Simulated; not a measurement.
# CrKP2S7, PBE: a self-consistent calculation at fixed positions

Program: an electronic-structure code (development build), plane waves with its own PAW datasets. The cell is strained, with displaced atoms. It was generated, and needn't be a real material.

## Input

Lengths are in Å, energies in eV and positions fractional. Keys for the starting density, mixing and convergence are left out.

```yaml
crystal:
  lattice:
    - [4.054106, 4.779504, -0.141565]
    - [4.345984, -5.038792, 0.215919]
    - [0.80914, 0.206228, -6.487165]
  atoms:
    - { symbol: Cr, position: [0.501785, 0.504596, 0.998603] }
    - { symbol: K, position: [0.105017, 0.898464, 0.484554] }
    - { symbol: P, position: [0.045359, 0.364041, 0.921555] }
    - { symbol: P, position: [0.647492, 0.954911, 0.083237] }
    - { symbol: S, position: [0.82889, 0.462019, 0.768587] }
    - { symbol: S, position: [0.533746, 0.19185, 0.231272] }
    - { symbol: S, position: [0.522179, 0.859628, 0.820206] }
    - { symbol: S, position: [0.143527, 0.483534, 0.1908] }
    - { symbol: S, position: [0.314736, 0.359471, 0.720496] }
    - { symbol: S, position: [0.636214, 0.676565, 0.284472] }
    - { symbol: S, position: [0.988001, 0.034212, 0.990845] }
kpoints:
  mp_grid: { grid: [3, 3, 3], shift: [0.5, 0.0, 0.5] }
magnetization:
  spin_polarized: false
scf:
  occupations: { method: fermi_dirac }
  lower_state_search: "off"
hamiltonian:
  pseudopotentials: { kind: paw }
  xc: pbe
basis:
  ecutwfc: 420
```

## Result

- Free energy: -12745.5351 eV per cell, -1158.6850 eV per atom (its zero depends on the PAW datasets)
- Energy extrapolated to zero smearing: -12745.3710 eV per cell
- Valence electrons: 75
- k-points at the start of the run: 14
- Spin: not polarised

Electrons near each atom are the smooth valence density's integral over a sphere (radii in Å: Cr 1.40, K 1.40, P 1.39, S 1.32). The spheres may overlap, only waves up to 11 Å⁻¹ are summed, and the values aren't ionic charges.

| Atom | Electrons |
|---|---|
| Cr 1 | 13.28 |
| K 2 | 7.79 |
| P 3 | 5.58 |
| P 4 | 5.27 |
| S 5 | 5.51 |
| S 6 | 5.40 |
| S 7 | 5.37 |
| S 8 | 5.39 |
| S 9 | 5.47 |
| S 10 | 5.27 |
| S 11 | 5.46 |

Long-wave Fourier components of the smooth valence density, as its integral over the cell times exp(-iG·r), in electrons:

| h k l | d, Å | Re | Im |
|---|---|---|---|
| 0 1 0 | 6.570 | -10.8 | 0.05 |
| 0 0 1 | 6.481 | 20.0 | -0.55 |
| 1 0 0 | 6.138 | -9.80 | -0.74 |
| 1 -1 0 | 4.893 | 13.7 | 3.65 |
| 1 0 1 | 4.783 | -10.1 | 8.52 |
| 0 1 1 | 4.722 | -9.22 | -8.27 |
| 0 1 -1 | 4.513 | -14.2 | -2.44 |
| 1 0 -1 | 4.189 | -13.0 | 2.49 |
| 1 1 0 | 4.165 | 6.08 | -0.83 |
| 1 -1 1 | 4.047 | 6.52 | 12.7 |
| 1 -1 -1 | 3.778 | 8.39 | 12.4 |
| 1 1 1 | 3.709 | 9.40 | -1.60 |
| 1 1 -1 | 3.329 | -2.14 | 0.28 |
| 0 2 0 | 3.285 | 15.8 | 9.70 |

This state isn't known to be the ground state.
